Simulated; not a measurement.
# I3CsGe, a composed functional: a self-consistent calculation at fixed positions

Program: an electronic-structure code (development build), plane waves with its own PAW datasets. The cell is strained, with displaced atoms. It was generated, and needn't be a real material.

## Input

Lengths are in Å, energies in eV and positions fractional. Keys for the starting density, mixing and convergence are left out.

```yaml
crystal:
  lattice:
    - [4.208853, 2.470353, 3.432264]
    - [-4.300619, 2.536308, 3.495703]
    - [0.011236, -4.914366, 3.401009]
  atoms:
    - { symbol: I, position: [0.475029, 0.976542, 0.476881] }
    - { symbol: I, position: [0.471349, 0.532294, 0.039763] }
    - { symbol: I, position: [0.003926, 0.463573, 0.561753] }
    - { symbol: Cs, position: [0.061704, 0.999787, 0.945905] }
    - { symbol: Ge, position: [0.518403, 0.586795, 0.5759] }
kpoints:
  mp_grid: { grid: [3, 3, 3], shift: [0.0, 0.5, 0.5] }
magnetization:
  spin_polarized: false
scf:
  occupations: { method: fermi_dirac, width: 0.0583 }
  lower_state_search: "off"
hamiltonian:
  pseudopotentials: { kind: paw }
  xc:
    exchange: { pbe: { weight: 1.0, kappa: 1.255, mu: 0.2092 } }
    correlation: pbe
basis:
  ecutwfc: 420
```

## Result

- Free energy: -32493.1660 eV per cell, -6498.6332 eV per atom (its zero depends on the PAW datasets)
- Energy extrapolated to zero smearing: -32493.1660 eV per cell
- Valence electrons: 74
- k-points at the start of the run: 14
- Spin: not polarised

Electrons near each atom are the smooth valence density's integral over a sphere (radii in Å: I 1.40, Cs 1.40, Ge 1.40). The spheres may overlap, only waves up to 11 Å⁻¹ are summed, and the values aren't ionic charges.

| Atom | Electrons |
|---|---|
| I 1 | 15.19 |
| I 2 | 15.12 |
| I 3 | 15.09 |
| Cs 4 | 6.70 |
| Ge 5 | 12.65 |

Long-wave Fourier components of the smooth valence density, as its integral over the cell times exp(-iG·r), in electrons:

| h k l | d, Å | Re | Im |
|---|---|---|---|
| 0 1 0 | 6.094 | -18.4 | 8.23 |
| 0 0 1 | 5.975 | -18.7 | 7.67 |
| 1 0 0 | 5.966 | -20.5 | -6.34 |
| 0 1 -1 | 4.303 | 0.59 | 4.41 |
| 1 1 0 | 4.272 | 1.49 | -15.6 |
| 1 -1 0 | 4.254 | 1.35 | 10.7 |
| 1 0 -1 | 4.247 | 3.25 | -9.16 |
| 0 1 1 | 4.231 | -0.61 | -7.98 |
| 1 0 1 | 4.197 | 1.88 | 3.33 |
| 1 1 -1 | 3.509 | 24.7 | 10.0 |
| 1 -1 1 | 3.471 | 25.2 | -3.24 |
| 1 -1 -1 | 3.460 | 28.1 | -3.98 |
| 1 1 1 | 3.442 | 31.6 | 8.94 |
| 0 2 0 | 3.047 | 36.0 | -5.02 |

This state isn't known to be the ground state.
